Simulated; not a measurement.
# Bi2I6, PBE: a self-consistent calculation at fixed positions

Program: an electronic-structure code (development build), plane waves with its own PAW datasets. The cell matches entry 8104287 of the Crystallography Open Database, at 0.988 times its volume per atom.

## Input

Lengths are in Å, energies in eV and positions fractional. Keys for the starting density, mixing and convergence are left out.

```yaml
crystal:
  lattice:
    - [3.742704, 6.482546, 0.0]
    - [-3.742704, 6.482546, 0.0]
    - [0.0, -4.321697, 6.87789]
  atoms:
    - { symbol: Bi, position: [0.1667, 0.1667, 0.5001] }
    - { symbol: Bi, position: [0.8333, 0.8333, 0.4999] }
    - { symbol: I, position: [0.422, 0.0785, 0.2415] }
    - { symbol: I, position: [0.741, 0.422, 0.2415] }
    - { symbol: I, position: [0.0785, 0.741, 0.2415] }
    - { symbol: I, position: [0.578, 0.9215, 0.7585] }
    - { symbol: I, position: [0.259, 0.578, 0.7585] }
    - { symbol: I, position: [0.9215, 0.259, 0.7585] }
kpoints:
  mp_grid: { grid: [3, 3, 3], shift: [0.0, 0.0, 0.0] }
magnetization:
  spin_polarized: false
scf:
  occupations: { method: gaussian, width: 0.0261 }
  lower_state_search: "off"
hamiltonian:
  pseudopotentials: { kind: paw }
  xc: pbe
total_charge: -1
basis:
  ecutwfc: 420
```

## Result

- Free energy: -69866.4609 eV per cell, -8733.3076 eV per atom (its zero depends on the PAW datasets)
- Energy extrapolated to zero smearing: -69866.4586 eV per cell
- Valence electrons: 133
- k-points at the start of the run: 6
- Spin: not polarised

Electrons near each atom are the smooth valence density's integral over a sphere (radii in Å: Bi 1.40, I 1.40). The spheres may overlap, only waves up to 11 Å⁻¹ are summed, and the values aren't ionic charges.

| Atom | Electrons |
|---|---|
| Bi 1 | 12.72 |
| Bi 2 | 12.72 |
| I 3 | 15.11 |
| I 4 | 15.11 |
| I 5 | 15.11 |
| I 6 | 15.11 |
| I 7 | 15.11 |
| I 8 | 15.11 |

Long-wave Fourier components of the smooth valence density, as its integral over the cell times exp(-iG·r), in electrons:

| h k l | d, Å | Re | Im |
|---|---|---|---|
| 0 0 1 | 6.878 | -20.9 | 0.00 |
| 0 1 0 | 6.184 | 10.7 | 0.00 |
| 1 0 0 | 6.184 | 10.7 | 0.00 |
| 1 1 -1 | 6.184 | 10.7 | 0.00 |
| 0 1 -1 | 5.489 | -13.5 | 0.00 |
| 1 0 -1 | 5.489 | -13.5 | 0.00 |
| 1 1 0 | 5.489 | -13.5 | 0.00 |
| 0 1 1 | 4.036 | -8.70 | 0.00 |
| 1 0 1 | 4.036 | -8.70 | 0.00 |
| 1 1 -2 | 4.036 | -8.70 | 0.00 |
| 1 -1 0 | 3.743 | -16.6 | 0.00 |
| 1 2 -1 | 3.743 | -16.6 | 0.00 |
| 2 1 -1 | 3.743 | -16.6 | 0.00 |
| 0 1 -2 | 3.481 | 10.1 | 0.00 |

This state isn't known to be the ground state.
